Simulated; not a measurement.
# OsNa2O6H4, PBE: a self-consistent calculation at fixed positions

Program: an electronic-structure code (development build), plane waves with its own PAW datasets. The cell is a known structure type with other elements put in, at an estimated volume. It was generated, and needn't be a real material.

## Input

Lengths are in Å, energies in eV and positions fractional. Keys for the starting density, mixing and convergence are left out.

```yaml
crystal:
  lattice:
    - [0.0, 5.264383, 0.0]
    - [5.264383, 0.0, 0.0]
    - [2.632192, 2.632192, -4.437724]
  atoms:
    - { symbol: Os, position: [0.5, 0.5, 0.0] }
    - { symbol: Na, position: [0.25, 0.75, 0.5] }
    - { symbol: Na, position: [0.75, 0.25, 0.5] }
    - { symbol: O, position: [0.3147, 0.3147, 0.3706] }
    - { symbol: O, position: [0.6853, 0.6853, 0.6294] }
    - { symbol: O, position: [0.752, 0.752, 0.0] }
    - { symbol: O, position: [0.752, 0.248, 0.0] }
    - { symbol: O, position: [0.248, 0.248, 0.0] }
    - { symbol: O, position: [0.248, 0.752, 0.0] }
    - { symbol: H, position: [0.874797, 0.874797, 0.0] }
    - { symbol: H, position: [0.874797, 0.125203, 0.0] }
    - { symbol: H, position: [0.125203, 0.125203, 0.0] }
    - { symbol: H, position: [0.125203, 0.874797, 0.0] }
kpoints:
  mp_grid: { grid: [4, 4, 4], shift: [0.0, 0.0, 0.5] }
magnetization:
  spin_polarized: false
scf:
  occupations: { method: fermi_dirac }
  lower_state_search: "off"
hamiltonian:
  pseudopotentials: { kind: paw }
  xc: pbe
basis:
  ecutwfc: 420
```

## Result

- Free energy: -17817.8289 eV per cell, -1370.6022 eV per atom (its zero depends on the PAW datasets)
- Energy extrapolated to zero smearing: -17817.7709 eV per cell
- Valence electrons: 74
- k-points at the start of the run: 11
- Spin: not polarised

Electrons near each atom are the smooth valence density's integral over a sphere (radii in Å: Os 1.40, Na 1.40, O 0.95, H 0.66). The spheres may overlap, only waves up to 11 Å⁻¹ are summed, and the values aren't ionic charges.

| Atom | Electrons |
|---|---|
| Os 1 | 17.53 |
| Na 2 | 8.16 |
| Na 3 | 8.16 |
| O 4 | 5.92 |
| O 5 | 5.92 |
| O 6 | 6.02 |
| O 7 | 6.02 |
| O 8 | 6.02 |
| O 9 | 6.02 |
| H 10 | 1.23 |
| H 11 | 1.23 |
| H 12 | 1.23 |
| H 13 | 1.23 |

Long-wave Fourier components of the smooth valence density, as its integral over the cell times exp(-iG·r), in electrons:

| h k l | d, Å | Re | Im |
|---|---|---|---|
| 0 1 0 | 4.528 | -13.8 | 0.00 |
| 0 1 1 | 4.528 | -13.8 | 0.00 |
| 1 0 0 | 4.528 | -13.8 | 0.00 |
| 1 0 1 | 4.528 | -13.8 | 0.00 |
| 0 0 1 | 4.438 | 13.7 | 0.00 |
| 1 1 1 | 3.723 | 7.25 | 0.00 |
| 1 -1 0 | 3.723 | 7.25 | 0.00 |
| 1 1 0 | 2.852 | 16.2 | 0.00 |
| 1 1 2 | 2.852 | 16.2 | 0.00 |
| 1 -1 1 | 2.852 | 16.2 | 0.00 |
| 1 -1 -1 | 2.852 | 16.2 | 0.00 |
| 0 2 1 | 2.632 | 11.8 | 0.00 |
| 2 0 1 | 2.632 | 11.8 | 0.00 |
| 0 1 2 | 2.579 | 1.50 | 0.00 |

This state isn't known to be the ground state.
